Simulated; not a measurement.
# LuS2Rb, revPBE: a self-consistent calculation at fixed positions

Program: an electronic-structure code (development build), plane waves with its own PAW datasets. The cell matches entry 4030790 of the Crystallography Open Database, at 1.021 times its volume per atom.

## Input

Lengths are in Å, energies in eV and positions fractional. Keys for the starting density, mixing and convergence are left out.

```yaml
crystal:
  lattice:
    - [2.009176, 3.479987, 0.0]
    - [-2.009176, 3.479987, 0.0]
    - [0.0, -2.319991, 7.664841]
  atoms:
    - { symbol: Lu, position: [0.5, 0.5, 0.5] }
    - { symbol: S, position: [0.2303, 0.2303, 0.6909] }
    - { symbol: S, position: [0.7697, 0.7697, 0.3091] }
    - { symbol: Rb, position: [0.0, 0.0, 0.0] }
kpoints:
  mp_grid: { grid: [5, 5, 3], shift: [0.0, 0.0, 0.5] }
magnetization:
  spin_polarized: false
scf:
  occupations: { method: fermi_dirac }
  lower_state_search: "off"
hamiltonian:
  pseudopotentials: { kind: paw }
  xc: revpbe
basis:
  ecutwfc: 420
```

## Result

- Free energy: -19829.6607 eV per cell, -4957.4152 eV per atom (its zero depends on the PAW datasets)
- Energy extrapolated to zero smearing: -19829.6607 eV per cell
- Valence electrons: 46
- k-points at the start of the run: 24
- Spin: not polarised

Electrons near each atom are the smooth valence density's integral over a sphere (radii in Å: Lu 1.40, S 1.32, Rb 1.40). The spheres may overlap, only waves up to 11 Å⁻¹ are summed, and the values aren't ionic charges.

| Atom | Electrons |
|---|---|
| Lu 1 | 22.77 |
| S 2 | 5.40 |
| S 3 | 5.40 |
| Rb 4 | 7.49 |

Long-wave Fourier components of the smooth valence density, as its integral over the cell times exp(-iG·r), in electrons:

| h k l | d, Å | Re | Im |
|---|---|---|---|
| 0 0 1 | 7.665 | -19.4 | 0.00 |
| 0 0 2 | 3.832 | 19.1 | 0.00 |
| 1 1 -1 | 3.441 | -12.7 | 0.00 |
| 0 1 0 | 3.441 | -12.7 | 0.00 |
| 1 0 0 | 3.441 | -12.7 | 0.00 |
| 1 1 0 | 3.331 | 16.7 | 0.00 |
| 0 1 -1 | 3.331 | 16.7 | 0.00 |
| 1 0 -1 | 3.331 | 16.7 | 0.00 |
| 1 1 -2 | 2.977 | 25.9 | 0.00 |
| 0 1 1 | 2.977 | 25.9 | 0.00 |
| 1 0 1 | 2.977 | 25.9 | 0.00 |
| 1 1 1 | 2.775 | -9.95 | 0.00 |
| 0 1 -2 | 2.775 | -9.95 | 0.00 |
| 1 0 -2 | 2.775 | -9.95 | 0.00 |

This state isn't known to be the ground state.
